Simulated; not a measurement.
# Ge2YbFe2, r2SCAN: a self-consistent calculation at fixed positions

Program: an electronic-structure code (development build), plane waves with its own PAW datasets. The cell is a known structure type with other elements put in, at an estimated volume. It was generated, and needn't be a real material.

## Input

Lengths are in Å, energies in eV and positions fractional. Keys for the starting density, mixing and convergence are left out.

```yaml
crystal:
  lattice:
    - [0.0, 3.94322288, 0.0]
    - [3.94322288, 0.0, 0.0]
    - [1.97161094, 1.97161094, -5.22659384]
  atoms:
    - { symbol: Ge, position: [0.375, 0.375, 0.25] }
    - { symbol: Ge, position: [0.625, 0.625, 0.75] }
    - { symbol: Yb, position: [0.0, 0.0, 0.0] }
    - { symbol: Fe, position: [0.75, 0.25, 0.5] }
    - { symbol: Fe, position: [0.25, 0.75, 0.5] }
kpoints:
  mp_grid: { grid: [5, 5, 4], shift: [0.0, 0.0, 0.5] }
magnetization:
  spin_polarized: false
scf:
  occupations: { method: fermi_dirac }
  lower_state_search: standard
hamiltonian:
  pseudopotentials: { kind: paw }
  xc: r2scan
basis:
  ecutwfc: 500
```

## Result

- Free energy: -31384.2754 eV per cell, -6276.8551 eV per atom (its zero depends on the PAW datasets)
- Energy extrapolated to zero smearing: -31384.1302 eV per cell
- Valence electrons: 84
- k-points at the start of the run: 30
- Spin: not polarised

Electrons near each atom are the smooth valence density's integral over a sphere (radii in Å: Ge 1.40, Yb 1.40, Fe 1.40). The spheres may overlap, only waves up to 11 Å⁻¹ are summed, and the values aren't ionic charges.

| Atom | Electrons |
|---|---|
| Ge 1 | 13.43 |
| Ge 2 | 13.43 |
| Yb 3 | 22.04 |
| Fe 4 | 15.91 |
| Fe 5 | 15.91 |

Long-wave Fourier components of the smooth valence density, as its integral over the cell times exp(-iG·r), in electrons:

| h k l | d, Å | Re | Im |
|---|---|---|---|
| 0 0 1 | 5.227 | -7.83 | 0.00 |
| 0 1 0 | 3.689 | 3.05 | 0.00 |
| 1 0 0 | 3.689 | 3.05 | 0.00 |
| 0 1 1 | 3.689 | 3.05 | 0.00 |
| 1 0 1 | 3.689 | 3.05 | 0.00 |
| 1 1 1 | 2.788 | 12.3 | 0.00 |
| 1 -1 0 | 2.788 | 12.3 | 0.00 |
| 0 0 2 | 2.613 | 18.0 | 0.00 |
| 0 1 2 | 2.611 | 27.6 | 0.00 |
| 0 1 -1 | 2.611 | 27.6 | 0.00 |
| 1 0 2 | 2.611 | 27.6 | 0.00 |
| 1 0 -1 | 2.611 | 27.6 | 0.00 |
| 1 1 0 | 2.460 | 34.4 | 0.00 |
| 1 1 2 | 2.460 | 34.4 | 0.00 |

This state isn't known to be the ground state.
